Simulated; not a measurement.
# Rh3BTm, PBE +U: a self-consistent calculation at fixed positions

Program: an electronic-structure code (development build), plane waves with its own PAW datasets. The cell is strained, with displaced atoms. It was generated, and needn't be a real material.

## Input

Lengths are in Å, energies in eV and positions fractional. Keys for the starting density, mixing and convergence are left out.

```yaml
crystal:
  lattice:
    - [4.121506, -0.047713, 0.12614]
    - [-0.047713, 4.149493, -0.128726]
    - [0.12614, -0.128726, 4.112986]
  atoms:
    - { symbol: Rh, position: [0.008502, 0.517916, 0.507047] }
    - { symbol: Rh, position: [0.521866, 0.998079, 0.507881] }
    - { symbol: Rh, position: [0.487183, 0.50729, 0.007133] }
    - { symbol: B, position: [0.513012, 0.520165, 0.507383] }
    - { symbol: Tm, position: [0.993746, 0.986913, 0.006846] }
kpoints:
  mp_grid: { grid: [5, 4, 5], shift: [0.0, 0.5, 0.0] }
magnetization:
  spin_polarized: true
scf:
  occupations: { method: fermi_dirac }
hamiltonian:
  pseudopotentials: { kind: paw }
  xc: pbe
  hubbard:
    projectors: atomic
    sites:
      - { species: Rh, l: d, u_eff: 3.01 }
      - { species: Tm, l: f, u_eff: 2.67 }
basis:
  ecutwfc: 420
```

## Result

- Free energy: -32274.7314 eV per cell, -6454.9463 eV per atom (its zero depends on the PAW datasets)
- Energy extrapolated to zero smearing: -32274.6531 eV per cell
- Valence electrons: 77
- k-points at the start of the run: 50
- Spin: collinear
- Total spin moment of the cell: about 1.9 μB

Electrons near each atom are the smooth valence density's integral over a sphere (radii in Å: Rh 1.40, B 1.15, Tm 1.40). The spheres may overlap, only waves up to 11 Å⁻¹ are summed, and the values aren't ionic charges. The spin moments are the program's own, from other spheres that don't overlap.

| Atom | Electrons | Spin moment, μB |
|---|---|---|
| Rh 1 | 16.64 | 0.03 |
| Rh 2 | 16.63 | 0.02 |
| Rh 3 | 16.63 | 0.02 |
| B 4 | 3.54 | 0.00 |
| Tm 5 | 20.94 | 1.81 |

Long-wave Fourier components of the smooth valence density, as its integral over the cell times exp(-iG·r), in electrons:

| h k l | d, Å | Re | Im |
|---|---|---|---|
| 0 1 0 | 4.143 | 3.16 | 4.03 |
| 1 0 0 | 4.115 | 3.26 | 0.92 |
| 0 0 1 | 4.101 | 3.12 | -0.05 |
| 0 1 -1 | 3.008 | 6.06 | 0.45 |
| 1 0 1 | 2.997 | 6.04 | -1.56 |
| 1 -1 0 | 2.950 | 6.18 | 1.69 |
| 1 1 0 | 2.890 | 6.16 | 4.97 |
| 0 1 1 | 2.829 | 5.92 | 0.08 |
| 1 0 -1 | 2.821 | 6.01 | -0.89 |
| 1 -1 1 | 2.500 | 39.6 | -2.11 |
| 1 1 -1 | 2.363 | 37.4 | 1.33 |
| 1 1 1 | 2.362 | 37.3 | -2.04 |
| 1 -1 -1 | 2.302 | 36.4 | 1.33 |
| 0 2 0 | 2.071 | 33.1 | -0.24 |

This state isn't known to be the ground state. An open f shell has many self-consistent states, and a run often ends in a higher one.
